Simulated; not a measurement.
# Ge2Te2Zr2, a composed functional: a self-consistent calculation at fixed positions

Program: an electronic-structure code (development build), plane waves with its own PAW datasets. The cell is strained, with displaced atoms. It was generated, and needn't be a real material.

## Input

Lengths are in Å, energies in eV and positions fractional. Keys for the starting density, mixing and convergence are left out.

```yaml
crystal:
  lattice:
    - [3.88255, 0.011912, 0.032231]
    - [0.011912, 3.85624, 0.017094]
    - [0.071691, 0.038023, 8.852191]
  atoms:
    - { symbol: Ge, position: [0.993737, 0.010074, 0.001379] }
    - { symbol: Ge, position: [0.510396, 0.513141, 0.993945] }
    - { symbol: Te, position: [0.978936, 0.511203, 0.629927] }
    - { symbol: Te, position: [0.511933, 0.990479, 0.377478] }
    - { symbol: Zr, position: [0.018621, 0.49762, 0.243345] }
    - { symbol: Zr, position: [0.484434, 0.995041, 0.742906] }
kpoints:
  mp_grid: { grid: [5, 5, 2], shift: [0.5, 0.5, 0.5] }
magnetization:
  spin_polarized: false
scf:
  occupations: { method: fermi_dirac }
  lower_state_search: "off"
hamiltonian:
  pseudopotentials: { kind: paw }
  xc:
    exchange: { pbe: { weight: 1.0, kappa: 0.705, mu: 0.187 } }
    correlation: pbesol
basis:
  ecutwfc: 420
```

## Result

- Free energy: -30829.3363 eV per cell, -5138.2227 eV per atom (its zero depends on the PAW datasets)
- Energy extrapolated to zero smearing: -30829.3042 eV per cell
- Valence electrons: 84
- k-points at the start of the run: 25
- Spin: not polarised

Electrons near each atom are the smooth valence density's integral over a sphere (radii in Å: Ge 1.40, Te 1.40, Zr 1.40). The spheres may overlap, only waves up to 11 Å⁻¹ are summed, and the values aren't ionic charges.

| Atom | Electrons |
|---|---|
| Ge 1 | 13.00 |
| Ge 2 | 12.99 |
| Te 3 | 14.32 |
| Te 4 | 14.25 |
| Zr 5 | 9.98 |
| Zr 6 | 10.03 |

Long-wave Fourier components of the smooth valence density, as its integral over the cell times exp(-iG·r), in electrons:

| h k l | d, Å | Re | Im |
|---|---|---|---|
| 0 0 1 | 8.851 | 5.69 | 0.87 |
| 0 0 2 | 4.426 | 6.05 | -0.74 |
| 1 0 0 | 3.882 | -0.07 | 1.86 |
| 0 1 0 | 3.856 | 0.03 | 1.82 |
| 1 0 1 | 3.577 | 0.39 | 0.28 |
| 0 1 1 | 3.546 | -1.42 | -2.52 |
| 1 0 -1 | 3.534 | 1.65 | -1.24 |
| 0 1 -1 | 3.524 | -0.47 | 0.97 |
| 0 0 3 | 2.950 | 32.3 | -0.12 |
| 1 0 2 | 2.942 | -0.40 | -17.1 |
| 0 1 2 | 2.920 | 0.91 | 17.5 |
| 1 0 -2 | 2.895 | -1.16 | 21.1 |
| 0 1 -2 | 2.895 | 0.84 | -17.2 |
| 1 1 0 | 2.744 | -9.49 | -2.13 |

This state isn't known to be the ground state.
